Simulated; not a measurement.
# Li4V2Si2O8, a composed functional: a self-consistent calculation at fixed positions

Program: an electronic-structure code (development build), plane waves with its own PAW datasets. The cell is a known structure type with other elements put in, at an estimated volume. It was generated, and needn't be a real material.

## Input

Lengths are in Å, energies in eV and positions fractional. Keys for the starting density, mixing and convergence are left out.

```yaml
crystal:
  lattice:
    - [6.29178134, 0.0, 0.0]
    - [0.0, 5.3494046, 0.0]
    - [0.0, 0.0, 4.95156492]
  atoms:
    - { symbol: Li, position: [0.7503, 0.8312, 0.995] }
    - { symbol: Li, position: [0.7497, 0.1688, 0.495] }
    - { symbol: Li, position: [0.2497, 0.8312, 0.995] }
    - { symbol: Li, position: [0.2503, 0.1688, 0.495] }
    - { symbol: V, position: [0.5, 0.33172, 0.9968], spin: 2.0 }
    - { symbol: V, position: [0.0, 0.66828, 0.4968], spin: -2.0 }
    - { symbol: Si, position: [0.0, 0.3209, 0.9851] }
    - { symbol: Si, position: [0.5, 0.6791, 0.4851] }
    - { symbol: O, position: [0.5, 0.6868, 0.1569] }
    - { symbol: O, position: [0.0, 0.3132, 0.6569] }
    - { symbol: O, position: [0.5, 0.3867, 0.5804] }
    - { symbol: O, position: [0.0, 0.6133, 0.0804] }
    - { symbol: O, position: [0.7887, 0.1799, 0.0979] }
    - { symbol: O, position: [0.7113, 0.8201, 0.5979] }
    - { symbol: O, position: [0.2113, 0.1799, 0.0979] }
    - { symbol: O, position: [0.2887, 0.8201, 0.5979] }
kpoints:
  mp_grid: { grid: [3, 4, 4], shift: [0.5, 0.0, 0.0] }
magnetization:
  spin_polarized: true
scf:
  occupations: { method: fermi_dirac }
hamiltonian:
  pseudopotentials: { kind: paw }
  xc:
    exchange: { pbe: { weight: 1.0, kappa: 1.14, mu: 0.2736 } }
    correlation: { lyp: 1.0 }
basis:
  ecutwfc: 420
```

## Result

- Free energy: -12593.6187 eV per cell, -787.1012 eV per atom (its zero depends on the PAW datasets)
- Energy extrapolated to zero smearing: -12593.5925 eV per cell
- Valence electrons: 94
- k-points at the start of the run: 20
- Spin: collinear
- Total spin moment of the cell: about 0.0 μB

Electrons near each atom are the smooth valence density's integral over a sphere (radii in Å: Li 1.40, V 1.40, Si 1.40, O 0.95). The spheres may overlap, only waves up to 11 Å⁻¹ are summed, and the values aren't ionic charges. The spin moments are the program's own, from other spheres that don't overlap.

| Atom | Electrons | Spin moment, μB |
|---|---|---|
| Li 1 | 3.69 | 0.00 |
| Li 2 | 3.69 | 0.00 |
| Li 3 | 3.69 | 0.00 |
| Li 4 | 3.69 | 0.00 |
| V 5 | 12.30 | 2.13 |
| V 6 | 12.30 | -2.13 |
| Si 7 | 7.33 | 0.00 |
| Si 8 | 7.33 | 0.00 |
| O 9 | 5.91 | 0.02 |
| O 10 | 5.91 | -0.02 |
| O 11 | 5.88 | 0.01 |
| O 12 | 5.88 | -0.01 |
| O 13 | 5.90 | 0.02 |
| O 14 | 5.90 | -0.02 |
| O 15 | 5.90 | 0.02 |
| O 16 | 5.90 | -0.02 |

Long-wave Fourier components of the smooth valence density, as its integral over the cell times exp(-iG·r), in electrons:

| h k l | d, Å | Re | Im |
|---|---|---|---|
| 0 1 0 | 5.349 | -11.5 | 0.00 |
| 1 1 0 | 4.075 | 0.00 | 6.59 |
| 1 -1 0 | 4.075 | 0.00 | -6.59 |
| 1 0 1 | 3.891 | -8.72 | 0.65 |
| 1 0 -1 | 3.891 | -8.72 | -0.65 |
| 0 1 1 | 3.634 | 0.81 | -15.7 |
| 0 1 -1 | 3.634 | -0.81 | -15.7 |
| 1 1 1 | 3.147 | 5.04 | -0.58 |
| 1 1 -1 | 3.147 | 5.04 | 0.58 |
| 1 -1 1 | 3.147 | 5.04 | -0.58 |
| 1 -1 -1 | 3.147 | 5.04 | 0.58 |
| 2 0 0 | 3.146 | 13.6 | 0.00 |
| 2 1 0 | 2.712 | -28.2 | 0.00 |
| 2 -1 0 | 2.712 | -28.2 | 0.00 |

This state isn't known to be the ground state.
